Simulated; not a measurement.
# Rh2Sb4, r2SCAN: a self-consistent calculation at fixed positions

Program: an electronic-structure code (development build), plane waves with its own PAW datasets. The cell is a known structure type with other elements put in, at an estimated volume. It was generated, and needn't be a real material.

## Input

Lengths are in Å, energies in eV and positions fractional. Keys for the starting density, mixing and convergence are left out.

```yaml
crystal:
  lattice:
    - [5.94730115, 0.0, 0.0]
    - [0.0, 6.66593694, 0.0]
    - [0.0, 0.0, 3.26006485]
  atoms:
    - { symbol: Rh, position: [0.0, 0.0, 0.0] }
    - { symbol: Rh, position: [0.5, 0.5, 0.5] }
    - { symbol: Sb, position: [0.1875, 0.3579, 0.0027] }
    - { symbol: Sb, position: [0.8125, 0.6421, 0.0027] }
    - { symbol: Sb, position: [0.3125, 0.8579, 0.5027] }
    - { symbol: Sb, position: [0.6875, 0.1421, 0.5027] }
kpoints:
  mp_grid: { grid: [3, 3, 6], shift: [0.0, 0.0, 0.0] }
magnetization:
  spin_polarized: false
scf:
  occupations: { method: fermi_dirac }
  lower_state_search: "off"
hamiltonian:
  pseudopotentials: { kind: paw }
  xc: r2scan
basis:
  ecutwfc: 500
```

## Result

- Free energy: -38829.7048 eV per cell, -6471.6175 eV per atom (its zero depends on the PAW datasets)
- Energy extrapolated to zero smearing: -38829.6789 eV per cell
- Valence electrons: 94
- k-points at the start of the run: 16
- Spin: not polarised

Electrons near each atom are the smooth valence density's integral over a sphere (radii in Å: Rh 1.40, Sb 1.40). The spheres may overlap, only waves up to 11 Å⁻¹ are summed, and the values aren't ionic charges.

| Atom | Electrons |
|---|---|
| Rh 1 | 16.50 |
| Rh 2 | 16.50 |
| Sb 3 | 13.19 |
| Sb 4 | 13.19 |
| Sb 5 | 13.19 |
| Sb 6 | 13.19 |

Long-wave Fourier components of the smooth valence density, as the integral over the cell of the density times exp(-iG·r), in electrons:

| h k l | d, Å | Re | Im |
|---|---|---|---|
| 1 1 0 | 4.438 | 16.4 | 0.00 |
| 1 -1 0 | 4.438 | 16.4 | 0.00 |
| 0 2 0 | 3.333 | 15.2 | 0.00 |
| 2 0 0 | 2.974 | -3.47 | 0.00 |
| 0 1 1 | 2.929 | -0.78 | 0.37 |
| 0 1 -1 | 2.929 | -0.78 | -0.37 |
| 1 2 0 | 2.908 | 31.0 | 0.00 |
| 1 -2 0 | 2.908 | -31.0 | 0.00 |
| 1 0 1 | 2.859 | 33.7 | -0.22 |
| 1 0 -1 | 2.859 | 33.7 | 0.22 |
| 2 1 0 | 2.716 | -17.9 | 0.00 |
| 2 -1 0 | 2.716 | 17.9 | 0.00 |
| 1 1 1 | 2.627 | -22.6 | 0.38 |
| 1 1 -1 | 2.627 | -22.6 | -0.38 |

This state isn't known to be the ground state.
